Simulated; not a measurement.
# Nd2As4Cu2, a composed functional: a self-consistent calculation at fixed positions

Program: an electronic-structure code (development build), plane waves with its own PAW datasets. The cell is a known structure type with other elements put in, at an estimated volume. It was generated, and needn't be a real material.

## Input

Lengths are in Å, energies in eV and positions fractional. Keys for the starting density, mixing and convergence are left out.

```yaml
crystal:
  lattice:
    - [3.963158, 0.0, 0.0]
    - [0.0, 3.963158, 0.0]
    - [0.0, 0.0, 10.072007]
  atoms:
    - { symbol: Nd, position: [0.25, 0.25, 0.23757] }
    - { symbol: Nd, position: [0.75, 0.75, 0.76243] }
    - { symbol: As, position: [0.75, 0.25, 0.0] }
    - { symbol: As, position: [0.25, 0.75, 0.0] }
    - { symbol: As, position: [0.75, 0.75, 0.33914] }
    - { symbol: As, position: [0.25, 0.25, 0.66086] }
    - { symbol: Cu, position: [0.75, 0.25, 0.5] }
    - { symbol: Cu, position: [0.25, 0.75, 0.5] }
kpoints:
  mp_grid: { grid: [5, 5, 2], shift: [0.5, 0.5, 0.0] }
magnetization:
  spin_polarized: false
scf:
  occupations: { method: fermi_dirac }
  lower_state_search: "off"
hamiltonian:
  pseudopotentials: { kind: paw }
  xc:
    exchange: { pbe: { weight: 1.0, kappa: 1.074, mu: 0.2545 } }
    correlation: pbe
basis:
  ecutwfc: 420
```

## Result

- Free energy: -47546.3096 eV per cell, -5943.2887 eV per atom (its zero depends on the PAW datasets)
- Energy extrapolated to zero smearing: -47545.7458 eV per cell
- Valence electrons: 126
- k-points at the start of the run: 12
- Spin: not polarised

Electrons near each atom are the smooth valence density's integral over a sphere (radii in Å: Nd 1.40, As 1.40, Cu 1.40). The spheres may overlap, only waves up to 11 Å⁻¹ are summed, and the values aren't ionic charges.

| Atom | Electrons |
|---|---|
| Nd 1 | 11.56 |
| Nd 2 | 11.56 |
| As 3 | 13.95 |
| As 4 | 13.95 |
| As 5 | 14.28 |
| As 6 | 14.28 |
| Cu 7 | 18.53 |
| Cu 8 | 18.53 |

Long-wave Fourier components of the smooth valence density, as its integral over the cell times exp(-iG·r), in electrons:

| h k l | d, Å | Re | Im |
|---|---|---|---|
| 0 0 1 | 10.072 | -21.5 | 0.00 |
| 0 0 2 | 5.036 | 28.2 | 0.00 |
| 0 1 1 | 3.688 | 2.95 | 0.00 |
| 0 1 -1 | 3.688 | -2.95 | 0.00 |
| 1 0 1 | 3.688 | 2.95 | 0.00 |
| 1 0 -1 | 3.688 | -2.95 | 0.00 |
| 0 0 3 | 3.357 | 8.93 | 0.00 |
| 0 1 2 | 3.114 | -20.7 | 0.00 |
| 0 1 -2 | 3.114 | 20.7 | 0.00 |
| 1 0 2 | 3.114 | -20.7 | 0.00 |
| 1 0 -2 | 3.114 | 20.7 | 0.00 |
| 1 1 0 | 2.802 | 16.4 | 0.00 |
| 1 -1 0 | 2.802 | -16.4 | 0.00 |
| 1 1 1 | 2.700 | 0.04 | 0.00 |

This state isn't known to be the ground state.
